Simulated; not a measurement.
# SeRb2Cl6, Hartree-Fock: a self-consistent calculation at fixed positions

Program: an electronic-structure code (development build), plane waves with its own PAW datasets. The cell is a known structure type with other elements put in, at an estimated volume. It was generated, and needn't be a real material.

## Input

Lengths are in Å, energies in eV and positions fractional. Keys for the starting density, mixing and convergence are left out.

```yaml
crystal:
  lattice:
    - [0.0, 5.185859, 5.185859]
    - [5.185859, 0.0, 5.185859]
    - [5.185859, 5.185859, 0.0]
  atoms:
    - { symbol: Se, position: [0.0, 0.0, 0.0] }
    - { symbol: Rb, position: [0.25, 0.25, 0.25] }
    - { symbol: Rb, position: [0.75, 0.75, 0.75] }
    - { symbol: Cl, position: [0.765, 0.235, 0.235] }
    - { symbol: Cl, position: [0.235, 0.765, 0.235] }
    - { symbol: Cl, position: [0.235, 0.765, 0.765] }
    - { symbol: Cl, position: [0.765, 0.235, 0.765] }
    - { symbol: Cl, position: [0.235, 0.235, 0.765] }
    - { symbol: Cl, position: [0.765, 0.765, 0.235] }
kpoints:
  mp_grid: { grid: [2, 2, 2], shift: [0, 0, 0] }
magnetization:
  spin_polarized: false
scf:
  occupations: { method: fermi_dirac }
hamiltonian:
  pseudopotentials: { kind: paw }
  xc: hf
basis:
  ecutwfc: 420
```

## Result

The hybrid ran on the mesh above. Its free energy and density were then corrected to a 3×3×3 mesh, by adding the change that a PBE run showed between the two meshes.

- Free energy: -18281.8412 eV per cell, -2031.3157 eV per atom (its zero depends on the PAW datasets)
- Valence electrons: 76
- k-points at the start of the run: 3
- Spin: not polarised

Electrons near each atom are the smooth valence density's integral over a sphere (radii in Å: Se 1.40, Rb 1.40, Cl 1.28). The spheres may overlap, only waves up to 11 Å⁻¹ are summed, and the values aren't ionic charges.

| Atom | Electrons |
|---|---|
| Se 1 | 14.48 |
| Rb 2 | 7.43 |
| Rb 3 | 7.43 |
| Cl 4 | 6.22 |
| Cl 5 | 6.22 |
| Cl 6 | 6.22 |
| Cl 7 | 6.22 |
| Cl 8 | 6.22 |
| Cl 9 | 6.22 |

Long-wave Fourier components of the smooth valence density, as its integral over the cell times exp(-iG·r), in electrons:

| h k l | d, Å | Re | Im |
|---|---|---|---|
| 1 1 1 | 5.988 | 17.2 | 0.00 |
| 0 0 1 | 5.988 | 17.2 | 0.00 |
| 0 1 0 | 5.988 | 17.2 | 0.00 |
| 1 0 0 | 5.988 | 17.2 | 0.00 |
| 0 1 1 | 5.186 | 11.6 | 0.00 |
| 1 0 1 | 5.186 | 11.6 | 0.00 |
| 1 1 0 | 5.186 | 11.6 | 0.00 |
| 1 1 2 | 3.667 | 13.3 | 0.00 |
| 1 2 1 | 3.667 | 13.3 | 0.00 |
| 1 -1 0 | 3.667 | 13.3 | 0.00 |
| 2 1 1 | 3.667 | 13.3 | 0.00 |
| 0 1 -1 | 3.667 | 13.3 | 0.00 |
| 1 0 -1 | 3.667 | 13.3 | 0.00 |
| 0 1 2 | 3.127 | 10.0 | 0.00 |

This state isn't known to be the ground state.
